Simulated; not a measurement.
# B2BeRu3, a composed functional: a self-consistent calculation at fixed positions

Program: an electronic-structure code (development build), plane waves with its own PAW datasets. The cell is a known structure type with other elements put in, at an estimated volume. It was generated, and needn't be a real material.

## Input

Lengths are in Å, energies in eV and positions fractional. Keys for the starting density, mixing and convergence are left out.

```yaml
crystal:
  lattice:
    - [2.4995593, 4.32936186, 0.0]
    - [-2.4995593, 4.32936186, 0.0]
    - [0.0, 0.0, 2.72457421]
  atoms:
    - { symbol: B, position: [0.3333, 0.3334, 0.0] }
    - { symbol: B, position: [0.6666, 0.6667, 0.0] }
    - { symbol: Be, position: [0.0, 0.0, 0.0] }
    - { symbol: Ru, position: [0.5, 0.5, 0.5], spin: 2.0 }
    - { symbol: Ru, position: [0.5, 0.0, 0.5], spin: 2.0 }
    - { symbol: Ru, position: [0.0, 0.5, 0.5], spin: 2.0 }
kpoints:
  mp_grid: { grid: [4, 4, 7], shift: [0, 0, 0] }
magnetization:
  spin_polarized: true
scf:
  occupations: { method: gaussian, width: 0.0444 }
hamiltonian:
  pseudopotentials: { kind: paw }
  xc:
    exchange: pbe
    correlation: pbe
    exx: { coeff: 0.158, omega: 0.139 }
basis:
  ecutwfc: 420
```

## Result

- Free energy: -18039.6536 eV per cell, -3006.6089 eV per atom (its zero depends on the PAW datasets)
- Energy extrapolated to zero smearing: -18039.6527 eV per cell
- Valence electrons: 56
- k-points at the start of the run: 28
- Spin: collinear
- Total spin moment of the cell: about 0.1 μB

Electrons near each atom are the smooth valence density's integral over a sphere (radii in Å: B 1.15, Be 1.31, Ru 1.40). The spheres may overlap, only waves up to 11 Å⁻¹ are summed, and the values aren't ionic charges. The spin moments are the program's own, from other spheres that don't overlap.

| Atom | Electrons | Spin moment, μB |
|---|---|---|
| B 1 | 4.22 | 0.00 |
| B 2 | 4.22 | 0.00 |
| Be 3 | 1.47 | 0.00 |
| Ru 4 | 16.41 | 0.07 |
| Ru 5 | 16.41 | -0.02 |
| Ru 6 | 16.41 | -0.02 |

Long-wave Fourier components of the smooth valence density, as its integral over the cell times exp(-iG·r), in electrons:

| h k l | d, Å | Re | Im |
|---|---|---|---|
| 0 1 0 | 4.329 | -13.4 | 0.00 |
| 1 0 0 | 4.329 | -13.4 | 0.00 |
| 1 1 0 | 4.329 | -13.4 | 0.00 |
| 0 0 1 | 2.725 | -23.6 | 0.00 |
| 1 -1 0 | 2.500 | -5.79 | 0.00 |
| 1 2 0 | 2.500 | -5.79 | 0.00 |
| 2 1 0 | 2.500 | -5.79 | 0.00 |
| 0 1 1 | 2.306 | 6.39 | 0.00 |
| 0 1 -1 | 2.306 | 6.39 | 0.00 |
| 1 0 1 | 2.306 | 6.39 | 0.00 |
| 1 0 -1 | 2.306 | 6.39 | 0.00 |
| 1 1 1 | 2.306 | 6.39 | 0.00 |
| 1 1 -1 | 2.306 | 6.39 | 0.00 |
| 0 2 0 | 2.165 | 19.0 | 0.00 |

This state isn't known to be the ground state.
